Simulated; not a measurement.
# O8Ag6As2, PBE: a self-consistent calculation at fixed positions

Program: an electronic-structure code (development build), plane waves with its own PAW datasets. The cell is a slab in vacuum. It was generated, and needn't be a real material.

## Input

Lengths are in Å, energies in eV and positions fractional. Keys for the starting density, mixing and convergence are left out.

```yaml
crystal:
  lattice:
    - [8.573918, 0.0, 0.0]
    - [-0.05679, 5.971155, 0.0]
    - [0.0, 0.0, 11.781732]
  atoms:
    - { symbol: O, position: [0.650164, 0.328295, 0.221261] }
    - { symbol: O, position: [0.294409, 0.13591, 0.116649] }
    - { symbol: O, position: [0.943774, 0.338104, 0.227519] }
    - { symbol: O, position: [0.300999, 0.125768, 0.334822] }
    - { symbol: O, position: [0.805399, 0.644255, 0.120219] }
    - { symbol: O, position: [0.133218, 0.826148, 0.221028] }
    - { symbol: O, position: [0.782739, 0.626289, 0.331155] }
    - { symbol: O, position: [0.444179, 0.836794, 0.213527] }
    - { symbol: Ag, position: [0.667214, 0.966711, 0.312543] }
    - { symbol: Ag, position: [0.161031, 0.488325, 0.135213] }
    - { symbol: Ag, position: [0.930189, 0.988907, 0.134425] }
    - { symbol: Ag, position: [0.428647, 0.467816, 0.316343] }
    - { symbol: Ag, position: [0.551991, 0.238778, 0.03332] }
    - { symbol: Ag, position: [0.54136, 0.749591, 0.041692] }
    - { symbol: As, position: [0.289616, 0.988326, 0.219765] }
    - { symbol: As, position: [0.803842, 0.47508, 0.224671] }
kpoints:
  mp_grid: { grid: [2, 3, 1], shift: [0.5, 0.5, 0.0] }
magnetization:
  spin_polarized: false
scf:
  occupations: { method: fermi_dirac }
  lower_state_search: "off"
hamiltonian:
  pseudopotentials: { kind: paw }
  xc: pbe
basis:
  ecutwfc: 420
```

## Result

- Free energy: -59776.1202 eV per cell, -3736.0075 eV per atom (its zero depends on the PAW datasets)
- Energy extrapolated to zero smearing: -59776.0332 eV per cell
- Valence electrons: 192
- k-points at the start of the run: 3
- Spin: not polarised

Electrons near each atom are the smooth valence density's integral over a sphere (radii in Å: O 0.95, Ag 1.40, As 1.40). The spheres may overlap, only waves up to 11 Å⁻¹ are summed, and the values aren't ionic charges.

| Atom | Electrons |
|---|---|
| O 1 | 5.88 |
| O 2 | 6.00 |
| O 3 | 6.11 |
| O 4 | 5.83 |
| O 5 | 5.85 |
| O 6 | 5.79 |
| O 7 | 5.90 |
| O 8 | 5.84 |
| Ag 9 | 17.82 |
| Ag 10 | 17.84 |
| Ag 11 | 17.87 |
| Ag 12 | 17.80 |
| Ag 13 | 17.77 |
| Ag 14 | 17.82 |
| As 15 | 18.65 |
| As 16 | 19.46 |

Long-wave Fourier components of the smooth valence density, as the integral over the cell of the density times exp(-iG·r), in electrons:

| h k l | d, Å | Re | Im |
|---|---|---|---|
| 0 0 1 | 11.782 | 57.5 | -140 |
| 1 0 0 | 8.573 | -31.9 | 10.6 |
| 1 0 1 | 6.932 | -1.72 | 11.4 |
| 1 0 -1 | 6.932 | -10.1 | -8.36 |
| 0 1 0 | 5.971 | 1.38 | -0.68 |
| 0 0 2 | 5.891 | -47.6 | -42.8 |
| 0 1 1 | 5.326 | 2.41 | 0.03 |
| 0 1 -1 | 5.326 | 2.15 | 0.54 |
| 1 -1 0 | 4.922 | 4.96 | -4.94 |
| 1 1 0 | 4.878 | -9.17 | -0.04 |
| 1 0 2 | 4.855 | -24.5 | -22.3 |
| 1 0 -2 | 4.855 | -7.95 | 28.4 |
| 1 -1 1 | 4.542 | -10.1 | -1.80 |
| 1 -1 -1 | 4.542 | 2.40 | 1.34 |

This state isn't known to be the ground state.
